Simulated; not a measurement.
# Na2C4K2N4, PBE: a self-consistent calculation at fixed positions

Program: an electronic-structure code (development build), plane waves with its own PAW datasets. The cell is a slab in vacuum. It was generated, and needn't be a real material.

## Input

Lengths are in Å, energies in eV and positions fractional. Keys for the starting density, mixing and convergence are left out.

```yaml
crystal:
  lattice:
    - [7.071183, 0.0, 0.0]
    - [0.270029, 18.800046, 0.0]
    - [0.0, 0.0, 11.280478]
  atoms:
    - { symbol: Na, position: [0.961938, 0.253632, 0.018569] }
    - { symbol: Na, position: [0.929654, 0.753885, 0.027614] }
    - { symbol: C, position: [0.235406, 0.892147, 0.057638] }
    - { symbol: C, position: [0.54074, 0.613156, 0.035446] }
    - { symbol: C, position: [0.146101, 0.113936, 0.161132] }
    - { symbol: C, position: [0.354433, 0.391002, 0.017732] }
    - { symbol: K, position: [0.445892, 0.49877, 0.018143] }
    - { symbol: K, position: [0.189719, 0.004676, 0.113834] }
    - { symbol: "N", position: [0.265441, 0.828123, 0.019143] }
    - { symbol: "N", position: [0.605415, 0.674238, 0.028208] }
    - { symbol: "N", position: [0.637229, 0.172877, 0.018543] }
    - { symbol: "N", position: [0.290209, 0.326869, 0.018651] }
kpoints:
  mp_grid: { grid: [3, 1, 1], shift: [0.0, 0.5, 0.0] }
magnetization:
  spin_polarized: false
scf:
  occupations: { method: fermi_dirac }
  lower_state_search: "off"
hamiltonian:
  pseudopotentials: { kind: paw }
  xc: pbe
basis:
  ecutwfc: 420
```

## Result

- Free energy: -8568.6855 eV per cell, -714.0571 eV per atom (its zero depends on the PAW datasets)
- Energy extrapolated to zero smearing: -8568.4417 eV per cell
- Valence electrons: 72
- k-points at the start of the run: 2
- Spin: not polarised

Electrons near each atom are the smooth valence density's integral over a sphere (radii in Å: Na 1.40, C 1.06, K 1.40, N 1.02). The spheres may overlap, only waves up to 11 Å⁻¹ are summed, and the values aren't ionic charges.

| Atom | Electrons |
|---|---|
| Na 1 | 8.08 |
| Na 2 | 8.05 |
| C 3 | 4.12 |
| C 4 | 4.29 |
| C 5 | 3.06 |
| C 6 | 4.17 |
| K 7 | 8.14 |
| K 8 | 8.09 |
| N 9 | 4.94 |
| N 10 | 5.07 |
| N 11 | 4.13 |
| N 12 | 4.95 |

Long-wave Fourier components of the smooth valence density, as its integral over the cell times exp(-iG·r), in electrons:

| h k l | d, Å | Re | Im |
|---|---|---|---|
| 0 1 0 | 18.800 | 0.09 | -0.51 |
| 0 0 1 | 11.280 | 64.7 | -17.5 |
| 0 1 1 | 9.673 | -3.86 | -6.29 |
| 0 1 -1 | 9.673 | -2.88 | 7.37 |
| 0 2 0 | 9.400 | -9.14 | 0.18 |
| 0 2 1 | 7.221 | -13.9 | -1.05 |
| 0 2 -1 | 7.221 | -8.36 | 5.06 |
| 1 0 0 | 7.071 | -1.59 | -15.9 |
| 1 1 0 | 6.649 | 13.9 | -10.4 |
| 1 -1 0 | 6.587 | 20.1 | -4.86 |
| 0 3 0 | 6.267 | -0.14 | -0.89 |
| 1 0 1 | 5.991 | -10.7 | -14.8 |
| 1 0 -1 | 5.991 | 5.06 | -9.19 |
| 1 1 1 | 5.728 | 4.35 | -9.83 |

This state isn't known to be the ground state.
